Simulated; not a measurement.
# Na2Br2, r2SCAN: a self-consistent calculation at fixed positions

Program: an electronic-structure code (development build), plane waves with its own PAW datasets. The cell is strained, with displaced atoms. It was generated, and needn't be a real material.

## Input

Lengths are in Å, energies in eV and positions fractional. Keys for the starting density, mixing and convergence are left out.

```yaml
crystal:
  lattice:
    - [-2.976072, 5.94787, 2.960629]
    - [2.991456, -0.000745, 2.977505]
    - [2.989263, 2.979807, 0.001447]
  atoms:
    - { symbol: Na, position: [0.015928, 0.988029, 0.960133] }
    - { symbol: Na, position: [0.489264, 0.483907, 0.963069] }
    - { symbol: Br, position: [0.24137, 0.733871, 0.562904] }
    - { symbol: Br, position: [0.742162, 0.329657, 0.4981] }
kpoints:
  mp_grid: { grid: [3, 5, 5], shift: [0.5, 0.0, 0.5] }
magnetization:
  spin_polarized: false
scf:
  occupations: { method: gaussian, width: 0.0527 }
  lower_state_search: "off"
hamiltonian:
  pseudopotentials: { kind: paw }
  xc: r2scan
basis:
  ecutwfc: 500
```

## Result

- Free energy: -8569.8495 eV per cell, -2142.4624 eV per atom (its zero depends on the PAW datasets)
- Energy extrapolated to zero smearing: -8569.8495 eV per cell
- Valence electrons: 32
- k-points at the start of the run: 38
- Spin: not polarised

Electrons near each atom are the smooth valence density's integral over a sphere (radii in Å: Na 1.40, Br 1.40). The spheres may overlap, only waves up to 11 Å⁻¹ are summed, and the values aren't ionic charges.

| Atom | Electrons |
|---|---|
| Na 1 | 8.27 |
| Na 2 | 8.29 |
| Br 3 | 6.17 |
| Br 4 | 6.15 |

Long-wave Fourier components of the smooth valence density, as the integral over the cell of the density times exp(-iG·r), in electrons:

| h k l | d, Å | Re | Im |
|---|---|---|---|
| 1 0 0 | 6.862 | 0.01 | -1.33 |
| 0 1 1 | 3.604 | 0.72 | -0.35 |
| 1 0 1 | 3.594 | 1.79 | -1.25 |
| 0 1 0 | 3.592 | -2.25 | 0.28 |
| 1 -1 0 | 3.444 | 7.10 | -3.22 |
| 1 1 1 | 3.443 | 6.40 | 6.77 |
| 0 0 1 | 3.441 | 6.55 | 4.74 |
| 2 0 0 | 3.431 | 6.52 | -1.21 |
| 1 -1 -1 | 2.986 | 17.6 | -2.03 |
| 2 0 1 | 2.977 | 18.4 | 2.21 |
| 1 1 0 | 2.973 | 18.5 | 0.15 |
| 2 -1 0 | 2.736 | 1.10 | -1.54 |
| 1 0 -1 | 2.732 | -1.26 | -1.38 |
| 2 1 1 | 2.730 | 0.18 | -1.95 |

This state isn't known to be the ground state.
